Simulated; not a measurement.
# B2SbO6, a composed functional: a self-consistent calculation at fixed positions

Program: an electronic-structure code (development build), plane waves with its own PAW datasets. The cell is a crystal's, with a point defect. It was generated, and needn't be a real material.

## Input

Lengths are in Å, energies in eV and positions fractional. Keys for the starting density, mixing and convergence are left out.

```yaml
crystal:
  lattice:
    - [3.489054, 2.387425, 0.008143]
    - [3.461658, -2.34838, 0.068943]
    - [1.643722, 0.085937, -5.944766]
  atoms:
    - { symbol: B, position: [0.276976, 0.20007, 0.32313] }
    - { symbol: B, position: [0.81355, 0.696112, 0.691368] }
    - { symbol: Sb, position: [0.985542, 0.001562, 0.012435] }
    - { symbol: O, position: [0.401309, 0.327542, 0.431615] }
    - { symbol: O, position: [0.658615, 0.628953, 0.544144] }
    - { symbol: O, position: [0.505404, 0.098002, 0.156106] }
    - { symbol: O, position: [0.925645, 0.500408, 0.873362] }
    - { symbol: O, position: [0.781477, 0.027646, 0.700602] }
    - { symbol: O, position: [0.979212, 0.171327, 0.305643] }
kpoints:
  mp_grid: { grid: [5, 5, 3], shift: [0.0, 0.0, 0.0] }
magnetization:
  spin_polarized: false
scf:
  occupations: { method: fermi_dirac }
  lower_state_search: "off"
hamiltonian:
  pseudopotentials: { kind: paw }
  xc:
    exchange: { pbe: { weight: 1.0, kappa: 0.961, mu: 0.1937 } }
    correlation: pbe
total_charge: 1
basis:
  ecutwfc: 420
```

## Result

- Free energy: -10167.9286 eV per cell, -1129.7698 eV per atom (its zero depends on the PAW datasets)
- Energy extrapolated to zero smearing: -10167.8120 eV per cell
- Valence electrons: 56
- k-points at the start of the run: 38
- Spin: not polarised

Electrons near each atom are the smooth valence density's integral over a sphere (radii in Å: B 1.15, Sb 1.40, O 0.95). The spheres may overlap, only waves up to 11 Å⁻¹ are summed, and the values aren't ionic charges.

| Atom | Electrons |
|---|---|
| B 1 | 6.66 |
| B 2 | 5.67 |
| Sb 3 | 13.08 |
| O 4 | 5.70 |
| O 5 | 5.54 |
| O 6 | 5.94 |
| O 7 | 5.86 |
| O 8 | 5.66 |
| O 9 | 5.75 |

Long-wave Fourier components of the smooth valence density, as its integral over the cell times exp(-iG·r), in electrons:

| h k l | d, Å | Re | Im |
|---|---|---|---|
| 0 0 1 | 5.961 | 3.54 | -2.25 |
| 1 0 0 | 3.878 | 9.21 | 10.1 |
| 0 1 0 | 3.862 | 10.8 | -9.07 |
| 1 0 1 | 3.535 | 3.97 | 4.15 |
| 0 1 1 | 3.446 | 0.64 | -5.26 |
| 1 1 0 | 3.360 | 1.37 | 2.04 |
| 1 1 1 | 3.311 | 4.52 | -0.62 |
| 0 1 -1 | 3.070 | 20.2 | 6.06 |
| 1 0 -1 | 3.026 | 21.8 | -4.33 |
| 0 0 2 | 2.981 | 4.71 | 0.52 |
| 1 1 -1 | 2.651 | 5.17 | 2.26 |
| 1 0 2 | 2.583 | 6.45 | 4.78 |
| 1 1 2 | 2.581 | 9.42 | -2.65 |
| 0 1 2 | 2.518 | 3.36 | -4.63 |

This state isn't known to be the ground state.
